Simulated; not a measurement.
# Cr2Tm2O8, a composed functional: a self-consistent calculation at fixed positions

Program: an electronic-structure code (development build), plane waves with its own PAW datasets. The cell is a known structure type with other elements put in, at an estimated volume. It was generated, and needn't be a real material.

## Input

Lengths are in Å, energies in eV and positions fractional. Keys for the starting density, mixing and convergence are left out.

```yaml
crystal:
  lattice:
    - [0.0, 4.96025059, 0.0]
    - [4.96025059, 0.0, 0.0]
    - [2.48012529, 2.48012529, -5.58651762]
  atoms:
    - { symbol: Cr, position: [0.375, 0.125, 0.75] }
    - { symbol: Cr, position: [0.625, 0.875, 0.25] }
    - { symbol: Tm, position: [0.875, 0.625, 0.75] }
    - { symbol: Tm, position: [0.125, 0.375, 0.25] }
    - { symbol: O, position: [0.2091, 0.3437, 0.5966] }
    - { symbol: O, position: [0.8437, 0.1943, 0.0966] }
    - { symbol: O, position: [0.6943, 0.0597, 0.5966] }
    - { symbol: O, position: [0.5597, 0.7091, 0.0966] }
    - { symbol: O, position: [0.7909, 0.6563, 0.4034] }
    - { symbol: O, position: [0.1563, 0.8057, 0.9034] }
    - { symbol: O, position: [0.3057, 0.9403, 0.4034] }
    - { symbol: O, position: [0.4403, 0.2909, 0.9034] }
kpoints:
  mp_grid: { grid: [4, 4, 3], shift: [0.5, 0.5, 0.0] }
magnetization:
  spin_polarized: false
scf:
  occupations: { method: fermi_dirac }
  lower_state_search: "off"
hamiltonian:
  pseudopotentials: { kind: paw }
  xc: { exchange: slater, correlation: pbe }
basis:
  ecutwfc: 420
```

## Result

- Free energy: -36188.1423 eV per cell, -3015.6785 eV per atom (its zero depends on the PAW datasets)
- Energy extrapolated to zero smearing: -36187.7235 eV per cell
- Valence electrons: 122
- k-points at the start of the run: 24
- Spin: not polarised

Electrons near each atom are the smooth valence density's integral over a sphere (radii in Å: Cr 1.40, Tm 1.40, O 0.95). The spheres may overlap, only waves up to 11 Å⁻¹ are summed, and the values aren't ionic charges.

| Atom | Electrons |
|---|---|
| Cr 1 | 17.08 |
| Cr 2 | 17.08 |
| Tm 3 | 20.95 |
| Tm 4 | 20.95 |
| O 5 | 5.71 |
| O 6 | 5.71 |
| O 7 | 5.71 |
| O 8 | 5.71 |
| O 9 | 5.71 |
| O 10 | 5.71 |
| O 11 | 5.71 |
| O 12 | 5.71 |

Long-wave Fourier components of the smooth valence density, as its integral over the cell times exp(-iG·r), in electrons:

| h k l | d, Å | Re | Im |
|---|---|---|---|
| 0 1 0 | 4.534 | -5.83 | 0.00 |
| 0 1 1 | 4.534 | -5.83 | 0.00 |
| 1 0 0 | 4.534 | 5.83 | 0.00 |
| 1 0 1 | 4.534 | -5.83 | 0.00 |
| 0 1 2 | 2.978 | 1.06 | 0.00 |
| 1 0 2 | 2.978 | -1.06 | 0.00 |
| 0 1 -1 | 2.978 | 1.06 | 0.00 |
| 1 0 -1 | 2.978 | 1.06 | 0.00 |
| 1 1 2 | 2.970 | 50.1 | 0.00 |
| 1 -1 1 | 2.970 | 50.1 | 0.00 |
| 1 -1 -1 | 2.970 | -50.1 | 0.00 |
| 1 1 0 | 2.970 | -50.1 | 0.00 |
| 0 0 2 | 2.793 | -36.0 | 0.00 |
| 0 2 1 | 2.480 | 25.5 | 0.00 |

This state isn't known to be the ground state.
